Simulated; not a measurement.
# Zr4P2S2, r2SCAN: a self-consistent calculation at fixed positions

Program: an electronic-structure code (development build), plane waves with its own PAW datasets. The cell is a known structure type with other elements put in, then strained and with its atoms displaced. It was generated, and needn't be a real material.

## Input

Lengths are in Å, energies in eV and positions fractional. Keys for the starting density, mixing and convergence are left out.

```yaml
crystal:
  lattice:
    - [1.838435, 3.147895, -0.005015]
    - [-1.820838, 3.137736, 0.012331]
    - [-0.061856, 0.015062, 13.032478]
  atoms:
    - { symbol: Zr, position: [0.333682, 0.35737, 0.101626] }
    - { symbol: Zr, position: [0.613629, 0.654916, 0.600179] }
    - { symbol: Zr, position: [0.325981, 0.404965, 0.41799] }
    - { symbol: Zr, position: [0.712468, 0.641908, 0.912685] }
    - { symbol: P, position: [0.937695, 0.052946, 0.005569] }
    - { symbol: P, position: [0.955181, 0.059541, 0.484188] }
    - { symbol: S, position: [0.670721, 0.653989, 0.251987] }
    - { symbol: S, position: [0.300576, 0.326548, 0.745507] }
kpoints:
  mp_grid: { grid: [6, 6, 2], shift: [0.0, 0.5, 0.5] }
magnetization:
  spin_polarized: false
scf:
  occupations: { method: fermi_dirac }
  lower_state_search: "off"
hamiltonian:
  pseudopotentials: { kind: paw }
  xc: r2scan
basis:
  ecutwfc: 500
```

## Result

- Free energy: -20118.9845 eV per cell, -2514.8731 eV per atom (its zero depends on the PAW datasets)
- Energy extrapolated to zero smearing: -20118.9294 eV per cell
- Valence electrons: 70
- k-points at the start of the run: 36
- Spin: not polarised

Electrons near each atom are the smooth valence density's integral over a sphere (radii in Å: Zr 1.40, P 1.39, S 1.32). The spheres may overlap, only waves up to 11 Å⁻¹ are summed, and the values aren't ionic charges.

| Atom | Electrons |
|---|---|
| Zr 1 | 10.24 |
| Zr 2 | 10.12 |
| Zr 3 | 10.65 |
| Zr 4 | 10.34 |
| P 5 | 5.64 |
| P 6 | 5.74 |
| S 7 | 5.32 |
| S 8 | 5.34 |

Long-wave Fourier components of the smooth valence density, as its integral over the cell times exp(-iG·r), in electrons:

| h k l | d, Å | Re | Im |
|---|---|---|---|
| 0 0 1 | 13.032 | -0.48 | -0.41 |
| 0 0 2 | 6.516 | 13.8 | -1.26 |
| 0 0 3 | 4.344 | -0.40 | -1.21 |
| 0 0 4 | 3.258 | -6.70 | 4.41 |
| 1 0 0 | 3.170 | -10.6 | 0.37 |
| 0 1 0 | 3.155 | -15.6 | -0.05 |
| 1 1 0 | 3.143 | -6.60 | 0.35 |
| 1 0 -1 | 3.085 | 8.57 | 2.69 |
| 1 0 1 | 3.075 | -3.52 | 2.64 |
| 0 1 1 | 3.073 | -4.29 | 0.07 |
| 0 1 -1 | 3.059 | 6.19 | -1.49 |
| 1 1 1 | 3.057 | 4.17 | -1.34 |
| 1 1 -1 | 3.054 | -11.6 | 1.89 |
| 1 0 -2 | 2.858 | 2.88 | -2.65 |

This state isn't known to be the ground state.
